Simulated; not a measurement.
# Ni2YbSi2, a composed functional: a self-consistent calculation at fixed positions

Program: an electronic-structure code (development build), plane waves with its own PAW datasets. The cell is a known structure type with other elements put in, then strained and with its atoms displaced. It was generated, and needn't be a real material.

## Input

Lengths are in Å, energies in eV and positions fractional. Keys for the starting density, mixing and convergence are left out.

```yaml
crystal:
  lattice:
    - [-0.015457, 3.756103, 0.015366]
    - [3.744287, -0.015457, 0.005553]
    - [1.857697, 1.851735, -4.536466]
  atoms:
    - { symbol: Ni, position: [0.778817, 0.250779, 0.525865] }
    - { symbol: Ni, position: [0.244573, 0.786192, 0.479218] }
    - { symbol: Yb, position: [0.981418, 0.962465, 0.019126] }
    - { symbol: Si, position: [0.38714, 0.337088, 0.235612] }
    - { symbol: Si, position: [0.589068, 0.601981, 0.740166] }
kpoints:
  mp_grid: { grid: [5, 5, 4], shift: [0.5, 0.5, 0.5] }
magnetization:
  spin_polarized: false
scf:
  occupations: { method: fermi_dirac }
  lower_state_search: "off"
hamiltonian:
  pseudopotentials: { kind: paw }
  xc: { exchange: { slater: 0.87, rpw86: 0.13 }, correlation: lyp }
basis:
  ecutwfc: 420
```

## Result

- Free energy: -26244.5858 eV per cell, -5248.9172 eV per atom (its zero depends on the PAW datasets)
- Energy extrapolated to zero smearing: -26244.4980 eV per cell
- Valence electrons: 68
- k-points at the start of the run: 50
- Spin: not polarised

Electrons near each atom are the smooth valence density's integral over a sphere (radii in Å: Ni 1.38, Yb 1.40, Si 1.40). The spheres may overlap, only waves up to 11 Å⁻¹ are summed, and the values aren't ionic charges.

| Atom | Electrons |
|---|---|
| Ni 1 | 18.49 |
| Ni 2 | 18.57 |
| Yb 3 | 22.34 |
| Si 4 | 4.46 |
| Si 5 | 4.45 |

Long-wave Fourier components of the smooth valence density, as its integral over the cell times exp(-iG·r), in electrons:

| h k l | d, Å | Re | Im |
|---|---|---|---|
| 0 0 1 | 4.547 | -11.4 | -1.89 |
| 1 0 0 | 3.482 | 18.3 | 1.65 |
| 0 1 0 | 3.466 | 18.4 | 3.37 |
| 1 0 1 | 3.462 | 8.59 | 0.30 |
| 0 1 1 | 3.458 | 16.4 | 1.28 |
| 1 -1 0 | 2.663 | -8.46 | -3.09 |
| 1 1 1 | 2.641 | -8.67 | 9.22 |
| 1 0 -1 | 2.368 | 14.9 | 3.21 |
| 0 1 -1 | 2.359 | 7.50 | 5.55 |
| 0 1 2 | 2.353 | 9.99 | 0.80 |
| 1 0 2 | 2.349 | 23.5 | -2.51 |
| 1 -1 -1 | 2.301 | 36.8 | 1.38 |
| 1 -1 1 | 2.294 | 34.6 | -2.57 |
| 1 1 0 | 2.291 | 35.4 | 0.21 |

This state isn't known to be the ground state.
